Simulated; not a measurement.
# VAs, PBE: a self-consistent calculation at fixed positions

Program: an electronic-structure code (development build), plane waves with its own PAW datasets. The cell is a known structure type with other elements put in, then strained and with its atoms displaced. It was generated, and needn't be a real material.

## Input

Lengths are in Å, energies in eV and positions fractional. Keys for the starting density, mixing and convergence are left out.

```yaml
crystal:
  lattice:
    - [0.001566, 2.766296, 2.71276]
    - [2.72381, 0.063359, 2.650967]
    - [2.78436, 2.765053, 0.00281]
  atoms:
    - { symbol: V, position: [0.530672, 0.462335, 0.484276] }
    - { symbol: As, position: [0.971984, 0.033459, 0.986485] }
kpoints:
  mp_grid: { grid: [6, 6, 6], shift: [0.5, 0.5, 0.5] }
magnetization:
  spin_polarized: false
scf:
  occupations: { method: fermi_dirac }
  lower_state_search: "off"
hamiltonian:
  pseudopotentials: { kind: paw }
  xc: pbe
basis:
  ecutwfc: 420
```

## Result

- Free energy: -7768.2347 eV per cell, -3884.1174 eV per atom (its zero depends on the PAW datasets)
- Energy extrapolated to zero smearing: -7768.1625 eV per cell
- Valence electrons: 28
- k-points at the start of the run: 108
- Spin: not polarised

Electrons near each atom are the smooth valence density's integral over a sphere (radii in Å: V 1.40, As 1.40). The spheres may overlap, only waves up to 11 Å⁻¹ are summed, and the values aren't ionic charges.

| Atom | Electrons |
|---|---|
| V 1 | 11.84 |
| As 2 | 14.11 |

Long-wave Fourier components of the smooth valence density, as its integral over the cell times exp(-iG·r), in electrons:

| h k l | d, Å | Re | Im |
|---|---|---|---|
| 1 1 1 | 3.168 | 1.90 | -0.71 |
| 1 0 0 | 3.167 | 1.82 | 3.53 |
| 0 0 1 | 3.163 | 1.83 | 0.03 |
| 0 1 0 | 3.072 | 1.81 | -4.17 |
| 0 1 1 | 2.752 | 16.7 | 1.39 |
| 1 0 1 | 2.733 | 16.7 | 1.68 |
| 1 1 0 | 2.679 | 16.8 | 0.02 |
| 1 1 2 | 1.962 | 12.3 | 2.28 |
| 1 0 -1 | 1.941 | 12.2 | -0.96 |
| 2 1 1 | 1.937 | 12.2 | 1.27 |
| 1 -1 0 | 1.917 | 11.3 | 0.30 |
| 1 2 1 | 1.899 | 11.7 | 0.92 |
| 0 1 -1 | 1.891 | 11.7 | -1.22 |
| 0 1 2 | 1.672 | 1.67 | -2.08 |

This state isn't known to be the ground state.
